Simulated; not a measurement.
# IrLa2In8, a composed functional: a self-consistent calculation at fixed positions

Program: an electronic-structure code (development build), plane waves with its own PAW datasets. The cell is a known structure type with other elements put in, at an estimated volume. It was generated, and needn't be a real material.

## Input

Lengths are in Å, energies in eV and positions fractional. Keys for the starting density, mixing and convergence are left out.

```yaml
crystal:
  lattice:
    - [4.674418, 0.0, 0.0]
    - [0.0, 4.674418, 0.0]
    - [0.0, 0.0, 12.282037]
  atoms:
    - { symbol: Ir, position: [0.0, 0.0, 0.0] }
    - { symbol: La, position: [0.0, 0.0, 0.30627] }
    - { symbol: La, position: [0.0, 0.0, 0.69373] }
    - { symbol: In, position: [0.5, 0.0, 0.5] }
    - { symbol: In, position: [0.0, 0.5, 0.5] }
    - { symbol: In, position: [0.5, 0.0, 0.11788] }
    - { symbol: In, position: [0.0, 0.5, 0.11788] }
    - { symbol: In, position: [0.5, 0.0, 0.88212] }
    - { symbol: In, position: [0.0, 0.5, 0.88212] }
    - { symbol: In, position: [0.5, 0.5, 0.30368] }
    - { symbol: In, position: [0.5, 0.5, 0.69632] }
kpoints:
  mp_grid: { grid: [4, 4, 2], shift: [0.0, 0.0, 0.0] }
magnetization:
  spin_polarized: false
scf:
  occupations: { method: cold, width: 0.0261 }
  lower_state_search: "off"
hamiltonian:
  pseudopotentials: { kind: paw }
  xc: { exchange: r2scan, correlation: pbesol }
basis:
  ecutwfc: 500
```

## Result

- Free energy: -69483.4939 eV per cell, -6316.6813 eV per atom (its zero depends on the PAW datasets)
- Energy extrapolated to zero smearing: -69483.4936 eV per cell
- Valence electrons: 143
- k-points at the start of the run: 12
- Spin: not polarised

Electrons near each atom are the smooth valence density's integral over a sphere (radii in Å: Ir 1.40, La 1.40, In 1.40). The spheres may overlap, only waves up to 11 Å⁻¹ are summed, and the values aren't ionic charges.

| Atom | Electrons |
|---|---|
| Ir 1 | 16.09 |
| La 2 | 8.29 |
| La 3 | 8.29 |
| In 4 | 11.46 |
| In 5 | 11.46 |
| In 6 | 11.54 |
| In 7 | 11.54 |
| In 8 | 11.54 |
| In 9 | 11.54 |
| In 10 | 11.49 |
| In 11 | 11.49 |

Long-wave Fourier components of the smooth valence density, as its integral over the cell times exp(-iG·r), in electrons:

| h k l | d, Å | Re | Im |
|---|---|---|---|
| 0 0 1 | 12.282 | 13.0 | 0.00 |
| 0 0 2 | 6.141 | 11.0 | 0.00 |
| 0 1 0 | 4.674 | 7.37 | 0.00 |
| 1 0 0 | 4.674 | 7.37 | 0.00 |
| 0 1 1 | 4.369 | 15.2 | 0.00 |
| 0 1 -1 | 4.369 | 15.2 | 0.00 |
| 1 0 1 | 4.369 | 15.2 | 0.00 |
| 1 0 -1 | 4.369 | 15.2 | 0.00 |
| 0 0 3 | 4.094 | -2.37 | 0.00 |
| 0 1 2 | 3.720 | 17.7 | 0.00 |
| 0 1 -2 | 3.720 | 17.7 | 0.00 |
| 1 0 2 | 3.720 | 17.7 | 0.00 |
| 1 0 -2 | 3.720 | 17.7 | 0.00 |
| 1 1 0 | 3.305 | -12.7 | 0.00 |

This state isn't known to be the ground state.
